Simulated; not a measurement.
# Cs4Si2As4, PBE: a self-consistent calculation at fixed positions

Program: an electronic-structure code (development build), plane waves with its own PAW datasets. The cell is strained, with displaced atoms. It was generated, and needn't be a real material.

## Input

Lengths are in Å, energies in eV and positions fractional. Keys for the starting density, mixing and convergence are left out.

```yaml
crystal:
  lattice:
    - [0.034005, 0.036642, 6.41877]
    - [7.408795, -3.741224, 3.225981]
    - [7.465414, 3.913888, -3.149577]
  atoms:
    - { symbol: Cs, position: [0.330262, 0.006865, 0.688527] }
    - { symbol: Cs, position: [0.668143, 0.972721, 0.34567] }
    - { symbol: Cs, position: [0.154061, 0.700306, 0.047453] }
    - { symbol: Cs, position: [0.795553, 0.372349, 0.943346] }
    - { symbol: Si, position: [0.290119, 0.457338, 0.542541] }
    - { symbol: Si, position: [0.765792, 0.497048, 0.53551] }
    - { symbol: As, position: [0.396546, 0.745295, 0.43941] }
    - { symbol: As, position: [0.585631, 0.319607, 0.534831] }
    - { symbol: As, position: [0.17609, 0.414371, 0.766126] }
    - { symbol: As, position: [0.811205, 0.577722, 0.236843] }
kpoints:
  mp_grid: { grid: [4, 3, 3], shift: [0.5, 0.0, 0.5] }
magnetization:
  spin_polarized: false
scf:
  occupations: { method: fermi_dirac, width: 0.1166 }
  lower_state_search: "off"
hamiltonian:
  pseudopotentials: { kind: paw }
  xc: pbe
basis:
  ecutwfc: 420
```

## Result

- Free energy: -43379.8800 eV per cell, -4337.9880 eV per atom (its zero depends on the PAW datasets)
- Energy extrapolated to zero smearing: -43379.8708 eV per cell
- Valence electrons: 104
- k-points at the start of the run: 18
- Spin: not polarised

Electrons near each atom are the smooth valence density's integral over a sphere (radii in Å: Cs 1.40, Si 1.40, As 1.40). The spheres may overlap, only waves up to 11 Å⁻¹ are summed, and the values aren't ionic charges.

| Atom | Electrons |
|---|---|
| Cs 1 | 6.69 |
| Cs 2 | 6.70 |
| Cs 3 | 6.70 |
| Cs 4 | 6.71 |
| Si 5 | 4.01 |
| Si 6 | 3.75 |
| As 7 | 14.26 |
| As 8 | 14.69 |
| As 9 | 14.22 |
| As 10 | 13.91 |

Long-wave Fourier components of the smooth valence density, as its integral over the cell times exp(-iG·r), in electrons:

| h k l | d, Å | Re | Im |
|---|---|---|---|
| 0 1 1 | 7.435 | 23.6 | -1.38 |
| 0 0 1 | 6.896 | -23.3 | 0.32 |
| 0 1 0 | 6.767 | -29.6 | 2.42 |
| 1 1 0 | 5.915 | -2.69 | -5.41 |
| 1 0 -1 | 5.871 | 4.76 | -1.31 |
| 1 0 0 | 4.955 | -11.9 | 0.07 |
| 1 1 -1 | 4.901 | -1.16 | 2.77 |
| 0 1 2 | 4.211 | -3.70 | 3.05 |
| 1 1 1 | 4.167 | -20.5 | -0.10 |
| 0 2 1 | 4.123 | -15.5 | -3.61 |
| 1 0 -2 | 4.105 | -20.1 | 4.54 |
| 1 -1 -1 | 4.080 | 10.1 | -2.74 |
| 1 2 0 | 4.079 | 20.0 | 0.13 |
| 1 2 1 | 3.943 | 0.26 | 4.38 |

This state isn't known to be the ground state.
